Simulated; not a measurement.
# As2Au6Se6, r2SCAN: a self-consistent calculation at fixed positions

Program: an electronic-structure code (development build), plane waves with its own PAW datasets. The cell is a known structure type with other elements put in, at an estimated volume. It was generated, and needn't be a real material.

## Input

Lengths are in Å, energies in eV and positions fractional. Keys for the starting density, mixing and convergence are left out.

```yaml
crystal:
  lattice:
    - [5.473554, 3.160157, 2.935537]
    - [-5.473554, 3.160157, 2.935537]
    - [0.0, -6.320314, 2.935537]
  atoms:
    - { symbol: As, position: [0.0, 0.0, 0.0] }
    - { symbol: As, position: [0.5, 0.5, 0.5] }
    - { symbol: Au, position: [0.481, 0.287, 0.937] }
    - { symbol: Au, position: [0.937, 0.481, 0.287] }
    - { symbol: Au, position: [0.287, 0.937, 0.481] }
    - { symbol: Au, position: [0.437, 0.787, 0.981] }
    - { symbol: Au, position: [0.787, 0.981, 0.437] }
    - { symbol: Au, position: [0.981, 0.437, 0.787] }
    - { symbol: Se, position: [0.605, 0.26, 0.29] }
    - { symbol: Se, position: [0.29, 0.605, 0.26] }
    - { symbol: Se, position: [0.26, 0.29, 0.605] }
    - { symbol: Se, position: [0.79, 0.76, 0.105] }
    - { symbol: Se, position: [0.76, 0.105, 0.79] }
    - { symbol: Se, position: [0.105, 0.79, 0.76] }
kpoints:
  mp_grid: { grid: [3, 3, 3], shift: [0.0, 0.0, 0.0] }
magnetization:
  spin_polarized: false
scf:
  occupations: { method: fermi_dirac, width: 0.0159 }
  lower_state_search: "off"
hamiltonian:
  pseudopotentials: { kind: paw }
  xc: r2scan
basis:
  ecutwfc: 500
```

## Result

- Free energy: -121578.0754 eV per cell, -8684.1482 eV per atom (its zero depends on the PAW datasets)
- Energy extrapolated to zero smearing: -121578.0754 eV per cell
- Valence electrons: 240
- k-points at the start of the run: 6
- Spin: not polarised

Electrons near each atom are the smooth valence density's integral over a sphere (radii in Å: As 1.40, Au 1.40, Se 1.40). The spheres may overlap, only waves up to 11 Å⁻¹ are summed, and the values aren't ionic charges.

| Atom | Electrons |
|---|---|
| As 1 | 14.21 |
| As 2 | 14.21 |
| Au 3 | 17.89 |
| Au 4 | 17.89 |
| Au 5 | 17.89 |
| Au 6 | 17.89 |
| Au 7 | 17.89 |
| Au 8 | 17.89 |
| Se 9 | 15.23 |
| Se 10 | 15.23 |
| Se 11 | 15.23 |
| Se 12 | 15.23 |
| Se 13 | 15.23 |
| Se 14 | 15.23 |

Long-wave Fourier components of the smooth valence density, as its integral over the cell times exp(-iG·r), in electrons:

| h k l | d, Å | Re | Im |
|---|---|---|---|
| 1 -1 0 | 5.474 | -12.6 | 0.00 |
| 0 1 -1 | 5.474 | -12.6 | 0.00 |
| 1 0 -1 | 5.474 | -12.6 | 0.00 |
| 0 1 1 | 3.994 | 18.6 | 28.0 |
| 1 0 1 | 3.994 | 18.6 | 28.0 |
| 1 1 0 | 3.994 | 18.6 | 28.0 |
| 1 -2 0 | 3.319 | 27.7 | 8.35 |
| 2 -1 0 | 3.319 | -27.7 | 8.35 |
| 0 2 -1 | 3.319 | -27.7 | 8.35 |
| 2 0 -1 | 3.319 | 27.7 | -8.35 |
| 0 1 -2 | 3.319 | 27.7 | 8.35 |
| 1 0 -2 | 3.319 | -27.7 | -8.35 |
| 0 2 0 | 3.226 | 3.72 | 26.7 |
| 2 0 0 | 3.226 | 3.72 | 26.7 |

This state isn't known to be the ground state.
